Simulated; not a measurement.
# Se8Re4, r2SCAN: a self-consistent calculation at fixed positions

Program: an electronic-structure code (development build), plane waves with its own PAW datasets. The cell is a crystal's, with a point defect. It was generated, and needn't be a real material.

## Input

Lengths are in Å, energies in eV and positions fractional. Keys for the starting density, mixing and convergence are left out.

```yaml
crystal:
  lattice:
    - [6.455424, 0.103381, -0.1738]
    - [-2.981774, 5.733708, 0.001006]
    - [-0.403, -2.190531, 6.478937]
  atoms:
    - { symbol: Se, position: [0.349896, 0.480151, 0.210675] }
    - { symbol: Se, position: [0.64322, 0.489217, 0.75164] }
    - { symbol: Re, position: [0.269392, 0.287688, 0.491599] }
    - { symbol: Re, position: [0.697241, 0.673421, 0.496487] }
    - { symbol: Se, position: [0.366453, 0.990798, 0.244509] }
    - { symbol: Re, position: [0.635106, 0.013694, 0.805252] }
    - { symbol: Se, position: [0.132102, 0.99127, 0.700739] }
    - { symbol: Se, position: [0.866933, 0.982487, 0.29398] }
    - { symbol: Se, position: [0.091379, 0.443078, 0.694938] }
    - { symbol: Se, position: [0.869518, 0.515996, 0.276849] }
    - { symbol: Se, position: [0.351992, 0.736225, 0.50349] }
    - { symbol: Re, position: [0.680868, 0.247259, 0.511072] }
kpoints:
  mp_grid: { grid: [3, 4, 3], shift: [0.0, 0.5, 0.0] }
magnetization:
  spin_polarized: false
scf:
  occupations: { method: fermi_dirac }
  lower_state_search: "off"
hamiltonian:
  pseudopotentials: { kind: paw }
  xc: r2scan
total_charge: -1
basis:
  ecutwfc: 500
```

## Result

- Free energy: -87326.2477 eV per cell, -7277.1873 eV per atom (its zero depends on the PAW datasets)
- Energy extrapolated to zero smearing: -87326.1381 eV per cell
- Valence electrons: 189
- k-points at the start of the run: 18
- Spin: not polarised

Electrons near each atom are the smooth valence density's integral over a sphere (radii in Å: Se 1.40, Re 1.40). The spheres may overlap, only waves up to 11 Å⁻¹ are summed, and the values aren't ionic charges.

| Atom | Electrons |
|---|---|
| Se 1 | 15.44 |
| Se 2 | 16.02 |
| Re 3 | 14.32 |
| Re 4 | 14.35 |
| Se 5 | 15.41 |
| Re 6 | 13.55 |
| Se 7 | 15.13 |
| Se 8 | 15.29 |
| Se 9 | 15.58 |
| Se 10 | 15.38 |
| Se 11 | 15.78 |
| Re 12 | 14.51 |

Long-wave Fourier components of the smooth valence density, as its integral over the cell times exp(-iG·r), in electrons:

| h k l | d, Å | Re | Im |
|---|---|---|---|
| 0 0 1 | 6.435 | -60.5 | -2.38 |
| 1 0 0 | 5.614 | -13.4 | 0.63 |
| 1 -1 0 | 5.466 | 3.92 | -0.33 |
| 0 1 0 | 5.452 | -10.3 | -3.62 |
| 0 1 -1 | 5.075 | 1.27 | 0.66 |
| 1 0 -1 | 4.833 | 7.08 | -0.37 |
| 1 -1 1 | 4.397 | -2.57 | -2.71 |
| 1 -1 -1 | 3.968 | -5.16 | 1.44 |
| 1 0 1 | 3.809 | -1.56 | 4.24 |
| 0 1 1 | 3.610 | 13.9 | -3.15 |
| 1 1 -1 | 3.345 | -12.1 | 5.25 |
| 0 1 -2 | 3.291 | -0.61 | -7.92 |
| 0 0 2 | 3.218 | -40.3 | -5.00 |
| 2 -1 0 | 3.215 | 20.3 | -1.11 |

This state isn't known to be the ground state.
